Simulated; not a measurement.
# Co2C4N4S4, PBE: a self-consistent calculation at fixed positions

Program: an electronic-structure code (development build), plane waves with its own PAW datasets. The cell is a slab in vacuum. It was generated, and needn't be a real material.

## Input

Lengths are in Å, energies in eV and positions fractional. Keys for the starting density, mixing and convergence are left out.

```yaml
crystal:
  lattice:
    - [5.979348, 0.0, 0.0]
    - [1.241508, 6.057699, 0.0]
    - [0.0, 0.0, 17.239749]
  atoms:
    - { symbol: Co, position: [0.127878, 0.997963, 0.097455] }
    - { symbol: Co, position: [0.355556, 0.979195, 0.301711] }
    - { symbol: C, position: [0.719395, 0.764984, 0.148877] }
    - { symbol: C, position: [0.955752, 0.754612, 0.348096] }
    - { symbol: C, position: [0.543809, 0.224914, 0.052757] }
    - { symbol: C, position: [0.78921, 0.206469, 0.257406] }
    - { symbol: "N", position: [0.894778, 0.80625, 0.123356] }
    - { symbol: "N", position: [0.124165, 0.781824, 0.329085] }
    - { symbol: "N", position: [0.380635, 0.15613, 0.075443] }
    - { symbol: "N", position: [0.594828, 0.171568, 0.274614] }
    - { symbol: S, position: [0.449312, 0.728676, 0.178657] }
    - { symbol: S, position: [0.686407, 0.685165, 0.385452] }
    - { symbol: S, position: [0.797786, 0.247162, 0.019617] }
    - { symbol: S, position: [0.053683, 0.241824, 0.234014] }
kpoints:
  mp_grid: { grid: [3, 3, 1], shift: [0.0, 0.0, 0.0] }
magnetization:
  spin_polarized: false
scf:
  occupations: { method: fermi_dirac }
  lower_state_search: "off"
hamiltonian:
  pseudopotentials: { kind: paw }
  xc: pbe
basis:
  ecutwfc: 420
```

## Result

- Free energy: -16392.5643 eV per cell, -1170.8974 eV per atom (its zero depends on the PAW datasets)
- Energy extrapolated to zero smearing: -16392.3824 eV per cell
- Valence electrons: 94
- k-points at the start of the run: 5
- Spin: not polarised

Electrons near each atom are the smooth valence density's integral over a sphere (radii in Å: Co 1.39, C 1.06, N 1.02, S 1.32). The spheres may overlap, only waves up to 11 Å⁻¹ are summed, and the values aren't ionic charges.

| Atom | Electrons |
|---|---|
| Co 1 | 16.28 |
| Co 2 | 16.23 |
| C 3 | 4.53 |
| C 4 | 4.84 |
| C 5 | 4.69 |
| C 6 | 4.45 |
| N 7 | 5.19 |
| N 8 | 5.47 |
| N 9 | 5.23 |
| N 10 | 5.07 |
| S 11 | 5.37 |
| S 12 | 5.19 |
| S 13 | 5.54 |
| S 14 | 5.49 |

Long-wave Fourier components of the smooth valence density, as its integral over the cell times exp(-iG·r), in electrons:

| h k l | d, Å | Re | Im |
|---|---|---|---|
| 0 0 1 | 17.240 | 21.3 | -67.7 |
| 0 0 2 | 8.620 | -17.4 | -11.8 |
| 0 1 0 | 6.058 | 37.6 | 2.87 |
| 1 0 0 | 5.858 | 0.60 | -9.72 |
| 0 0 3 | 5.747 | 16.1 | -11.1 |
| 0 1 1 | 5.715 | 18.2 | -39.8 |
| 0 1 -1 | 5.715 | 5.96 | 16.5 |
| 1 0 1 | 5.546 | -3.71 | -0.80 |
| 1 0 -1 | 5.546 | 16.5 | -3.84 |
| 0 1 2 | 4.956 | -14.8 | -14.7 |
| 0 1 -2 | 4.956 | -1.77 | 3.20 |
| 1 0 2 | 4.845 | 3.45 | -2.13 |
| 1 0 -2 | 4.845 | 9.37 | 15.6 |
| 1 1 0 | 4.710 | 2.77 | -17.7 |

This state isn't known to be the ground state.
